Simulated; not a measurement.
# Mn2V2O7, r2SCAN +U: a self-consistent calculation at fixed positions

Program: an electronic-structure code (development build), plane waves with its own PAW datasets. The cell matches entry 9009314 of the Crystallography Open Database, at 1.035 times its volume per atom.

## Input

Lengths are in Å, energies in eV and positions fractional. Keys for the starting density, mixing and convergence are left out.

```yaml
crystal:
  lattice:
    - [3.39775621, 4.40914368, 0.0]
    - [3.39775621, -4.40914368, 0.0]
    - [1.18101738, 0.0, -4.88172459]
  atoms:
    - { symbol: Mn, position: [0.311, 0.689, 0.5] }
    - { symbol: Mn, position: [0.689, 0.311, 0.5] }
    - { symbol: V, position: [0.239, 0.239, 0.097] }
    - { symbol: V, position: [0.761, 0.761, 0.903] }
    - { symbol: O, position: [0.0, 0.0, 0.0] }
    - { symbol: O, position: [0.41, 0.41, 0.781] }
    - { symbol: O, position: [0.59, 0.59, 0.219] }
    - { symbol: O, position: [0.392, 0.07, 0.286] }
    - { symbol: O, position: [0.93, 0.608, 0.714] }
    - { symbol: O, position: [0.608, 0.93, 0.714] }
    - { symbol: O, position: [0.07, 0.392, 0.286] }
kpoints:
  mp_grid: { grid: [4, 4, 4], shift: [0.5, 0.5, 0.5] }
magnetization:
  spin_polarized: false
scf:
  occupations: { method: fermi_dirac, width: 0.0147 }
  lower_state_search: "off"
hamiltonian:
  pseudopotentials: { kind: paw }
  xc: r2scan
  hubbard:
    projectors: atomic
    sites:
      - { species: Mn, l: d, u_eff: 4.96 }
      - { species: V, l: d, u_eff: 6.62 }
basis:
  ecutwfc: 500
```

## Result

- Free energy: -17600.2120 eV per cell, -1600.0193 eV per atom (its zero depends on the PAW datasets)
- Energy extrapolated to zero smearing: -17600.2063 eV per cell
- Valence electrons: 98
- k-points at the start of the run: 20
- Spin: not polarised

Electrons near each atom are the smooth valence density's integral over a sphere (radii in Å: Mn 1.40, V 1.40, O 0.95). The spheres may overlap, only waves up to 11 Å⁻¹ are summed, and the values aren't ionic charges.

| Atom | Electrons |
|---|---|
| Mn 1 | 14.00 |
| Mn 2 | 14.00 |
| V 3 | 14.38 |
| V 4 | 14.38 |
| O 5 | 5.77 |
| O 6 | 5.76 |
| O 7 | 5.76 |
| O 8 | 5.74 |
| O 9 | 5.74 |
| O 10 | 5.74 |
| O 11 | 5.74 |

Eigenvalues of the Hubbard occupation matrices (for one spin):

- Mn 1 3d: 0.12 0.16 0.56 0.99 0.99
- Mn 2 3d: 0.12 0.16 0.56 0.99 0.99
- V 3 3d: 0.33 0.37 0.48 0.54 0.54
- V 4 3d: 0.33 0.37 0.48 0.54 0.54

Long-wave Fourier components of the smooth valence density, as its integral over the cell times exp(-iG·r), in electrons:

| h k l | d, Å | Re | Im |
|---|---|---|---|
| 0 1 0 | 5.287 | -10.5 | 0.00 |
| 1 0 0 | 5.287 | -10.5 | 0.00 |
| 0 0 1 | 4.882 | -5.47 | 0.00 |
| 1 -1 0 | 4.409 | 9.06 | 0.00 |
| 0 1 1 | 3.979 | -2.96 | 0.00 |
| 1 0 1 | 3.979 | -2.96 | 0.00 |
| 1 1 0 | 3.303 | -5.12 | 0.00 |
| 0 1 -1 | 3.291 | 26.5 | 0.00 |
| 1 0 -1 | 3.291 | 26.5 | 0.00 |
| 1 -1 1 | 3.272 | 37.8 | 0.00 |
| 1 -1 -1 | 3.272 | 37.8 | 0.00 |
| 1 1 1 | 3.094 | -38.7 | 0.00 |
| 1 -2 0 | 2.686 | 13.8 | 0.00 |
| 2 -1 0 | 2.686 | 13.8 | 0.00 |

This state isn't known to be the ground state.
